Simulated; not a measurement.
# Be3F6, r2SCAN: a self-consistent calculation at fixed positions

Program: an electronic-structure code (development build), plane waves with its own PAW datasets. The cell is a slab in vacuum. It was generated, and needn't be a real material.

## Input

Lengths are in Å, energies in eV and positions fractional. Keys for the starting density, mixing and convergence are left out.

```yaml
crystal:
  lattice:
    - [4.72774, 0.0, 0.0]
    - [-2.501084, 4.098136, 0.0]
    - [0.0, 0.0, 13.454653]
  atoms:
    - { symbol: Be, position: [0.515246, 0.006809, 0.230152] }
    - { symbol: Be, position: [0.056264, 0.453929, 0.347713] }
    - { symbol: Be, position: [0.557361, 0.524838, 0.099432] }
    - { symbol: F, position: [0.450136, 0.264473, 0.175232] }
    - { symbol: F, position: [0.774189, 0.144727, 0.30904] }
    - { symbol: F, position: [0.860703, 0.581368, 0.060688] }
    - { symbol: F, position: [0.26758, 0.405727, 0.020397] }
    - { symbol: F, position: [0.19793, 0.733091, 0.266954] }
    - { symbol: F, position: [0.602319, 0.831005, 0.144448] }
kpoints:
  mp_grid: { grid: [5, 5, 1], shift: [0.0, 0.5, 0.0] }
magnetization:
  spin_polarized: false
scf:
  occupations: { method: cold, width: 0.1481 }
  lower_state_search: "off"
hamiltonian:
  pseudopotentials: { kind: paw }
  xc: r2scan
basis:
  ecutwfc: 500
```

## Result

- Free energy: -5143.5359 eV per cell, -571.5040 eV per atom (its zero depends on the PAW datasets)
- Energy extrapolated to zero smearing: -5143.5389 eV per cell
- Valence electrons: 48
- k-points at the start of the run: 13
- Spin: not polarised

Electrons near each atom are the smooth valence density's integral over a sphere (radii in Å: Be 1.31, F 0.96). The spheres may overlap, only waves up to 11 Å⁻¹ are summed, and the values aren't ionic charges.

| Atom | Electrons |
|---|---|
| Be 1 | 6.00 |
| Be 2 | 3.49 |
| Be 3 | 7.12 |
| F 4 | 6.86 |
| F 5 | 6.87 |
| F 6 | 6.74 |
| F 7 | 6.62 |
| F 8 | 6.84 |
| F 9 | 6.85 |

Long-wave Fourier components of the smooth valence density, as its integral over the cell times exp(-iG·r), in electrons:

| h k l | d, Å | Re | Im |
|---|---|---|---|
| 0 0 1 | 13.455 | 18.6 | -32.6 |
| 0 0 2 | 6.727 | -6.91 | -13.0 |
| 0 0 3 | 4.485 | 4.24 | -1.13 |
| 1 -1 0 | 4.154 | -4.71 | 2.49 |
| 0 1 0 | 4.098 | -5.59 | 0.04 |
| 1 0 0 | 4.036 | -5.49 | 0.83 |
| 1 -1 1 | 3.969 | 8.68 | 6.07 |
| 1 -1 -1 | 3.969 | 6.32 | -9.33 |
| 0 1 1 | 3.920 | -8.98 | -0.64 |
| 0 1 -1 | 3.920 | -10.8 | 3.12 |
| 1 0 1 | 3.865 | -2.00 | 4.05 |
| 1 0 -1 | 3.865 | -6.28 | -6.97 |
| 1 -1 2 | 3.535 | 6.23 | -7.90 |
| 1 -1 -2 | 3.535 | 15.5 | 7.61 |

This state isn't known to be the ground state.
